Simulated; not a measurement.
# Au4As4Se4, r2SCAN: a self-consistent calculation at fixed positions

Program: an electronic-structure code (development build), plane waves with its own PAW datasets. The cell is a known structure type with other elements put in, then strained and with its atoms displaced. It was generated, and needn't be a real material.

## Input

Lengths are in Å, energies in eV and positions fractional. Keys for the starting density, mixing and convergence are left out.

```yaml
crystal:
  lattice:
    - [6.388019, -0.009331, 0.126894]
    - [-0.009331, 6.613353, 0.125897]
    - [0.126894, 0.125897, 6.341766]
  atoms:
    - { symbol: Au, position: [0.980591, 0.00053, 0.987969] }
    - { symbol: Au, position: [0.507152, 0.017545, 0.477909] }
    - { symbol: Au, position: [0.503313, 0.509157, 0.023756] }
    - { symbol: Au, position: [0.988097, 0.489714, 0.494019] }
    - { symbol: As, position: [0.608763, 0.619372, 0.599615] }
    - { symbol: As, position: [0.887579, 0.391842, 0.125564] }
    - { symbol: As, position: [0.115685, 0.896517, 0.391591] }
    - { symbol: As, position: [0.393393, 0.107708, 0.893184] }
    - { symbol: Se, position: [0.385938, 0.364479, 0.398358] }
    - { symbol: Se, position: [0.139816, 0.613524, 0.886284] }
    - { symbol: Se, position: [0.886627, 0.113834, 0.633344] }
    - { symbol: Se, position: [0.602912, 0.886166, 0.106088] }
kpoints:
  mp_grid: { grid: [3, 3, 3], shift: [0.5, 0.5, 0.0] }
magnetization:
  spin_polarized: false
scf:
  occupations: { method: fermi_dirac }
  lower_state_search: "off"
hamiltonian:
  pseudopotentials: { kind: paw }
  xc: r2scan
basis:
  ecutwfc: 500
```

## Result

- Free energy: -94023.8592 eV per cell, -7835.3216 eV per atom (its zero depends on the PAW datasets)
- Energy extrapolated to zero smearing: -94023.7747 eV per cell
- Valence electrons: 200
- k-points at the start of the run: 14
- Spin: not polarised

Electrons near each atom are the smooth valence density's integral over a sphere (radii in Å: Au 1.40, As 1.40, Se 1.40). The spheres may overlap, only waves up to 11 Å⁻¹ are summed, and the values aren't ionic charges.

| Atom | Electrons |
|---|---|
| Au 1 | 17.87 |
| Au 2 | 17.90 |
| Au 3 | 17.86 |
| Au 4 | 17.83 |
| As 5 | 13.78 |
| As 6 | 13.86 |
| As 7 | 13.76 |
| As 8 | 13.84 |
| Se 9 | 15.05 |
| Se 10 | 14.93 |
| Se 11 | 15.07 |
| Se 12 | 15.10 |

Long-wave Fourier components of the smooth valence density, as its integral over the cell times exp(-iG·r), in electrons:

| h k l | d, Å | Re | Im |
|---|---|---|---|
| 0 1 0 | 6.609 | 2.20 | -3.04 |
| 1 0 0 | 6.384 | -3.08 | 1.87 |
| 0 0 1 | 6.334 | -0.37 | -3.29 |
| 0 1 1 | 4.665 | 0.55 | 9.76 |
| 1 -1 0 | 4.601 | -1.30 | 4.21 |
| 1 0 1 | 4.589 | -0.29 | 6.22 |
| 1 1 0 | 4.583 | -0.08 | 1.31 |
| 0 1 -1 | 4.487 | 2.23 | 3.50 |
| 1 0 -1 | 4.409 | -1.82 | -6.53 |
| 1 1 1 | 3.815 | 13.4 | 7.64 |
| 1 -1 1 | 3.726 | 6.92 | 7.33 |
| 1 -1 -1 | 3.720 | 16.5 | 5.71 |
| 1 1 -1 | 3.618 | 19.0 | -5.20 |
| 0 2 0 | 3.305 | 61.6 | -3.01 |

This state isn't known to be the ground state.
